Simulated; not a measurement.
# Co2Na2O4, r2SCAN with spin-orbit coupling: a self-consistent calculation at fixed positions

Program: an electronic-structure code (development build), plane waves with its own PAW datasets. The cell is a known structure type with other elements put in, at an estimated volume. It was generated, and needn't be a real material.

## Input

Lengths are in Å, energies in eV and positions fractional. Keys for the starting density, mixing and convergence are left out.

```yaml
crystal:
  lattice:
    - [0.0, 5.080206, 0.0]
    - [2.93306, 0.0, 0.0]
    - [0.0, -1.693399, 5.342193]
  atoms:
    - { symbol: Co, position: [0.0, 0.5, 0.5], spin: 3, spin_axis: [0.0, -0.30217, 0.95325] }
    - { symbol: Co, position: [0.5, 0.0, 0.5], spin: -3, spin_axis: [0.0, -0.30217, 0.95325] }
    - { symbol: Na, position: [0.0, 0.0, 0.0] }
    - { symbol: Na, position: [0.5, 0.5, 0.0] }
    - { symbol: O, position: [0.235, 0.0, 0.705] }
    - { symbol: O, position: [0.735, 0.5, 0.705] }
    - { symbol: O, position: [0.265, 0.5, 0.295] }
    - { symbol: O, position: [0.765, 0.0, 0.295] }
kpoints:
  mp_grid: { grid: [4, 6, 4], shift: [0.5, 0.5, 0.5] }
magnetization:
  noncollinear: true
  spin_orbit: true
scf:
  occupations: { method: fermi_dirac }
hamiltonian:
  pseudopotentials: { kind: paw_fr }
  xc: r2scan
basis:
  ecutwfc: 500
```

## Result

- Free energy: -15512.3740 eV per cell, -1939.0468 eV per atom (its zero depends on the PAW datasets)
- Energy extrapolated to zero smearing: -15512.2846 eV per cell
- Valence electrons: 76
- k-points at the start of the run: 24
- Spin: spinor wavefunctions
- Total spin moment of the cell: about (0.0, 0.0, 0.0) μB

Electrons near each atom are the smooth valence density's integral over a sphere (radii in Å: Co 1.39, Na 1.40, O 0.95). The spheres may overlap, only waves up to 11 Å⁻¹ are summed, and the values aren't ionic charges. The spin moments are the program's own, under a smooth weight round each atom that overlaps its neighbours', so an atom can show some of a neighbour's spin and they needn't add up to the total.

| Atom | Electrons | Spin moment (x, y, z), μB |
|---|---|---|
| Co 1 | 16.95 | 0.00, -0.61, 1.94 |
| Co 2 | 16.95 | 0.00, 0.61, -1.94 |
| Na 3 | 8.66 | 0.00, 0.00, -0.01 |
| Na 4 | 8.66 | 0.00, 0.00, 0.01 |
| O 5 | 5.70 | 0.00, -0.03, 0.09 |
| O 6 | 5.70 | 0.00, 0.03, -0.09 |
| O 7 | 5.70 | 0.00, 0.03, -0.09 |
| O 8 | 5.70 | 0.00, -0.03, 0.09 |

Long-wave Fourier components of the smooth valence density, as its integral over the cell times exp(-iG·r), in electrons:

| h k l | d, Å | Re | Im |
|---|---|---|---|
| 0 0 1 | 5.342 | -20.5 | 0.00 |
| 0 0 2 | 2.671 | 22.0 | 0.00 |
| 1 1 0 | 2.509 | -8.64 | 0.00 |
| 1 -1 0 | 2.509 | -8.64 | 0.00 |
| 2 0 -1 | 2.509 | -8.63 | 0.00 |
| 1 1 -1 | 2.421 | 19.1 | 0.00 |
| 1 -1 -1 | 2.421 | 19.1 | 0.00 |
| 2 0 0 | 2.421 | 19.1 | 0.00 |
| 1 1 1 | 2.145 | 43.8 | 0.00 |
| 1 -1 1 | 2.145 | 43.8 | 0.00 |
| 2 0 -2 | 2.145 | 43.8 | 0.00 |
| 2 0 1 | 1.991 | -3.07 | 0.00 |
| 1 1 -2 | 1.991 | -3.09 | 0.00 |
| 1 -1 -2 | 1.991 | -3.09 | 0.00 |

A later search on this cell and these settings reached a state 127 meV per atom lower, so the state above isn't the ground state.
